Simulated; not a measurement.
# Si2SK2Pb2, PBE: a self-consistent calculation at fixed positions

Program: an electronic-structure code (development build), plane waves with its own PAW datasets. The cell is a known structure type with other elements put in, at an estimated volume. It was generated, and needn't be a real material.

## Input

Lengths are in Å, energies in eV and positions fractional. Keys for the starting density, mixing and convergence are left out.

```yaml
crystal:
  lattice:
    - [2.896001, 5.016018, 0.0]
    - [-2.896001, 5.016018, 0.0]
    - [0.0, 0.0, 7.808402]
  atoms:
    - { symbol: Si, position: [0.0, 0.0, 0.28] }
    - { symbol: Si, position: [0.0, 0.0, 0.72] }
    - { symbol: S, position: [0.0, 0.0, 0.5] }
    - { symbol: K, position: [0.3333, 0.3334, 0.5] }
    - { symbol: K, position: [0.6667, 0.6666, 0.5] }
    - { symbol: Pb, position: [0.3333, 0.3334, 0.0] }
    - { symbol: Pb, position: [0.6667, 0.6666, 0.0] }
kpoints:
  mp_grid: { grid: [4, 4, 3], shift: [0.0, 0.0, 0.5] }
magnetization:
  spin_polarized: false
scf:
  occupations: { method: fermi_dirac, width: 0.072 }
  lower_state_search: "off"
hamiltonian:
  pseudopotentials: { kind: paw }
  xc: pbe
basis:
  ecutwfc: 420
```

## Result

- Free energy: -29055.3371 eV per cell, -4150.7624 eV per atom (its zero depends on the PAW datasets)
- Energy extrapolated to zero smearing: -29055.3087 eV per cell
- Valence electrons: 60
- k-points at the start of the run: 14
- Spin: not polarised

Electrons near each atom are the smooth valence density's integral over a sphere (radii in Å: Si 1.40, S 1.32, K 1.40, Pb 1.40). The spheres may overlap, only waves up to 11 Å⁻¹ are summed, and the values aren't ionic charges.

| Atom | Electrons |
|---|---|
| Si 1 | 4.01 |
| Si 2 | 4.01 |
| S 3 | 6.40 |
| K 4 | 7.83 |
| K 5 | 7.83 |
| Pb 6 | 11.88 |
| Pb 7 | 11.88 |

Long-wave Fourier components of the smooth valence density, as its integral over the cell times exp(-iG·r), in electrons:

| h k l | d, Å | Re | Im |
|---|---|---|---|
| 0 0 1 | 7.808 | 2.82 | 0.00 |
| 0 1 0 | 5.016 | -8.03 | 0.00 |
| 1 1 0 | 5.016 | -8.02 | 0.00 |
| 1 0 0 | 5.016 | -8.02 | 0.00 |
| 0 1 1 | 4.220 | -8.32 | 0.00 |
| 0 1 -1 | 4.220 | -8.32 | 0.00 |
| 1 1 1 | 4.220 | -8.31 | 0.00 |
| 1 1 -1 | 4.220 | -8.31 | 0.00 |
| 1 0 1 | 4.220 | -8.31 | 0.00 |
| 1 0 -1 | 4.220 | -8.31 | 0.00 |
| 0 0 2 | 3.904 | 30.7 | 0.00 |
| 0 1 2 | 3.081 | -12.2 | 0.00 |
| 0 1 -2 | 3.081 | -12.2 | 0.00 |
| 1 1 2 | 3.081 | -12.2 | 0.00 |

This state isn't known to be the ground state.
